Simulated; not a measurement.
# N4P2Li2, a composed functional: a self-consistent calculation at fixed positions

Program: an electronic-structure code (development build), plane waves with its own PAW datasets. The cell is strained, with displaced atoms. It was generated, and needn't be a real material.

## Input

Lengths are in Å, energies in eV and positions fractional. Keys for the starting density, mixing and convergence are left out.

```yaml
crystal:
  lattice:
    - [0.000885, 4.595406, -0.001762]
    - [4.59882, 0.000885, 0.000851]
    - [2.299191, 2.299516, -3.581522]
  atoms:
    - { symbol: "N", position: [0.36078, 0.305446, 0.730979] }
    - { symbol: "N", position: [0.69878, 0.12231, 0.238283] }
    - { symbol: "N", position: [0.872163, 0.928377, 0.768969] }
    - { symbol: "N", position: [0.060609, 0.612248, 0.250524] }
    - { symbol: P, position: [0.993348, 0.986861, 0.005188] }
    - { symbol: P, position: [0.745348, 0.252855, 0.493065] }
    - { symbol: Li, position: [0.511345, 0.536844, 0.976757] }
    - { symbol: Li, position: [0.260441, 0.751396, 0.485534] }
kpoints:
  mp_grid: { grid: [5, 5, 5], shift: [0.0, 0.0, 0.5] }
magnetization:
  spin_polarized: false
scf:
  occupations: { method: fermi_dirac }
  lower_state_search: "off"
hamiltonian:
  pseudopotentials: { kind: paw }
  xc: { exchange: b88, correlation: pbe }
basis:
  ecutwfc: 420
```

## Result

- Free energy: -3473.1648 eV per cell, -434.1456 eV per atom (its zero depends on the PAW datasets)
- Energy extrapolated to zero smearing: -3473.1648 eV per cell
- Valence electrons: 36
- k-points at the start of the run: 63
- Spin: not polarised

Electrons near each atom are the smooth valence density's integral over a sphere (radii in Å: N 1.02, P 1.39, Li 1.40). The spheres may overlap, only waves up to 11 Å⁻¹ are summed, and the values aren't ionic charges.

| Atom | Electrons |
|---|---|
| N 1 | 5.27 |
| N 2 | 5.28 |
| N 3 | 5.27 |
| N 4 | 5.28 |
| P 5 | 7.55 |
| P 6 | 6.93 |
| Li 7 | 3.43 |
| Li 8 | 3.43 |

Long-wave Fourier components of the smooth valence density, as the integral over the cell of the density times exp(-iG·r), in electrons:

| h k l | d, Å | Re | Im |
|---|---|---|---|
| 0 1 0 | 3.870 | 2.39 | -1.81 |
| 0 1 1 | 3.869 | 3.07 | 3.46 |
| 1 0 1 | 3.869 | 3.47 | -1.60 |
| 1 0 0 | 3.866 | 2.77 | 2.66 |
| 0 0 1 | 3.581 | 0.27 | -0.07 |
| 1 1 1 | 3.251 | 0.39 | -0.57 |
| 1 -1 0 | 3.250 | 0.16 | 0.83 |
| 1 -1 1 | 2.408 | 5.22 | 11.5 |
| 1 1 2 | 2.408 | 5.92 | -9.41 |
| 1 1 0 | 2.407 | 4.27 | 9.75 |
| 1 -1 -1 | 2.406 | 4.42 | -10.4 |
| 0 2 1 | 2.299 | -4.00 | -1.35 |
| 2 0 1 | 2.298 | -4.07 | -0.42 |
| 1 0 2 | 2.119 | -3.05 | -1.83 |

This state isn't known to be the ground state.
